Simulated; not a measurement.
# Cl6Nb2, BLYP with spin-orbit coupling: a self-consistent calculation at fixed positions

Program: an electronic-structure code (development build), plane waves with its own PAW datasets. The cell is a known structure type with other elements put in, at an estimated volume. It was generated, and needn't be a real material.

## Input

Lengths are in Å, energies in eV and positions fractional. Keys for the starting density, mixing and convergence are left out.

```yaml
crystal:
  lattice:
    - [3.701179, 0.0, 0.0]
    - [1.85059, -5.729747, 0.0]
    - [0.0, 0.0, -8.25103]
  atoms:
    - { symbol: Cl, position: [0.5864, 0.8272, 0.75] }
    - { symbol: Cl, position: [0.4136, 0.1728, 0.25] }
    - { symbol: Cl, position: [0.1479, 0.7042, 0.4335] }
    - { symbol: Cl, position: [0.8521, 0.2958, 0.9335] }
    - { symbol: Cl, position: [0.8521, 0.2958, 0.5665] }
    - { symbol: Cl, position: [0.1479, 0.7042, 0.0665] }
    - { symbol: Nb, position: [0.2432, 0.5136, 0.75], spin: 1, spin_axis: [0.0, 0.0, -1.0] }
    - { symbol: Nb, position: [0.7568, 0.4864, 0.25], spin: 1, spin_axis: [0.0, 0.0, -1.0] }
kpoints:
  mp_grid: { grid: [5, 3, 2], shift: [0.0, 0.5, 0.0] }
magnetization:
  noncollinear: true
  spin_orbit: true
scf:
  occupations: { method: fermi_dirac, width: 0.0605 }
hamiltonian:
  pseudopotentials: { kind: paw_fr }
  xc: blyp
basis:
  ecutwfc: 420
```

## Result

- Free energy: -15646.9856 eV per cell, -1955.8732 eV per atom (its zero depends on the PAW datasets)
- Energy extrapolated to zero smearing: -15646.9626 eV per cell
- Valence electrons: 68
- k-points at the start of the run: 16
- Spin: spinor wavefunctions
- Total spin moment of the cell: about (0.0, 0.0, -3.9) μB

Electrons near each atom are the smooth valence density's integral over a sphere (radii in Å: Cl 1.28, Nb 1.40). The spheres may overlap, only waves up to 11 Å⁻¹ are summed, and the values aren't ionic charges. The spin moments are the program's own, under a smooth weight round each atom that overlaps its neighbours', so an atom can show some of a neighbour's spin and they needn't add up to the total.

| Atom | Electrons | Spin moment (x, y, z), μB |
|---|---|---|
| Cl 1 | 6.24 | 0.00, 0.00, -0.05 |
| Cl 2 | 6.24 | 0.00, 0.00, -0.05 |
| Cl 3 | 6.23 | 0.00, 0.00, -0.04 |
| Cl 4 | 6.23 | 0.00, 0.00, -0.04 |
| Cl 5 | 6.23 | 0.00, 0.00, -0.04 |
| Cl 6 | 6.23 | 0.00, 0.00, -0.04 |
| Nb 7 | 11.01 | 0.00, 0.00, -1.24 |
| Nb 8 | 11.01 | 0.00, 0.00, -1.24 |

Long-wave Fourier components of the smooth valence density, as the integral over the cell of the density times exp(-iG·r), in electrons:

| h k l | d, Å | Re | Im |
|---|---|---|---|
| 0 1 0 | 5.730 | -21.9 | 0.00 |
| 0 1 1 | 4.706 | -2.81 | 0.00 |
| 0 1 -1 | 4.706 | 2.81 | 0.00 |
| 0 0 2 | 4.125 | -14.3 | 0.00 |
| 1 0 0 | 3.522 | 3.50 | 0.00 |
| 1 1 0 | 3.522 | 3.50 | 0.00 |
| 0 1 2 | 3.348 | 8.16 | 0.00 |
| 0 1 -2 | 3.348 | 8.16 | 0.00 |
| 1 0 1 | 3.239 | 5.40 | 0.00 |
| 1 0 -1 | 3.239 | -5.40 | 0.00 |
| 1 1 1 | 3.239 | -5.40 | 0.00 |
| 1 1 -1 | 3.239 | 5.40 | 0.00 |
| 0 2 0 | 2.865 | -2.02 | 0.00 |
| 0 2 1 | 2.706 | -5.50 | 0.00 |

This state isn't known to be the ground state.
